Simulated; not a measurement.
# Ge4Ru2Pr2, PBE: a self-consistent calculation at fixed positions

Program: an electronic-structure code (development build), plane waves with its own PAW datasets. The cell is a known structure type with other elements put in, then strained and with its atoms displaced. It was generated, and needn't be a real material.

## Input

Lengths are in Å, energies in eV and positions fractional. Keys for the starting density, mixing and convergence are left out.

```yaml
crystal:
  lattice:
    - [4.5418, 0.001467, -0.013309]
    - [0.001331, 4.110855, -0.114699]
    - [-1.81129, -0.229147, 8.236851]
  atoms:
    - { symbol: Ge, position: [0.051276, 0.229142, 0.094311] }
    - { symbol: Ge, position: [0.987409, 0.72885, 0.907558] }
    - { symbol: Ru, position: [0.134764, 0.263069, 0.399031] }
    - { symbol: Ru, position: [0.899861, 0.7682, 0.621653] }
    - { symbol: Pr, position: [0.418898, 0.231712, 0.804987] }
    - { symbol: Pr, position: [0.613721, 0.720306, 0.2041] }
    - { symbol: Ge, position: [0.650468, 0.238009, 0.494124] }
    - { symbol: Ge, position: [0.336941, 0.727171, 0.509504] }
kpoints:
  mp_grid: { grid: [4, 5, 3], shift: [0.0, 0.5, 0.5] }
magnetization:
  spin_polarized: false
scf:
  occupations: { method: fermi_dirac }
  lower_state_search: "off"
hamiltonian:
  pseudopotentials: { kind: paw }
  xc: pbe
basis:
  ecutwfc: 420
```

## Result

- Free energy: -42809.6016 eV per cell, -5351.2002 eV per atom (its zero depends on the PAW datasets)
- Energy extrapolated to zero smearing: -42809.1798 eV per cell
- Valence electrons: 114
- k-points at the start of the run: 31
- Spin: not polarised

Electrons near each atom are the smooth valence density's integral over a sphere (radii in Å: Ge 1.40, Ru 1.40, Pr 1.40). The spheres may overlap, only waves up to 11 Å⁻¹ are summed, and the values aren't ionic charges.

| Atom | Electrons |
|---|---|
| Ge 1 | 13.10 |
| Ge 2 | 13.19 |
| Ru 3 | 15.58 |
| Ru 4 | 15.44 |
| Pr 5 | 10.47 |
| Pr 6 | 10.44 |
| Ge 7 | 13.65 |
| Ge 8 | 13.79 |

Long-wave Fourier components of the smooth valence density, as its integral over the cell times exp(-iG·r), in electrons:

| h k l | d, Å | Re | Im |
|---|---|---|---|
| 0 0 1 | 8.222 | -20.0 | 1.46 |
| 1 0 0 | 4.433 | 14.4 | -3.87 |
| 1 0 -1 | 4.314 | 16.2 | -0.72 |
| 0 0 2 | 4.111 | 22.3 | -0.41 |
| 0 1 0 | 4.106 | -0.96 | -0.24 |
| 0 1 -1 | 3.758 | 14.4 | -1.16 |
| 0 1 1 | 3.594 | -13.5 | 2.52 |
| 1 0 1 | 3.589 | 9.45 | 1.81 |
| 1 0 -2 | 3.407 | -5.54 | -2.33 |
| 1 -1 0 | 3.030 | 7.92 | -1.70 |
| 1 1 -1 | 3.002 | 16.5 | -4.83 |
| 1 1 0 | 2.995 | -6.18 | 4.79 |
| 0 1 -2 | 2.990 | -9.87 | 0.38 |
| 1 -1 -1 | 2.948 | -15.8 | 1.16 |

This state isn't known to be the ground state.
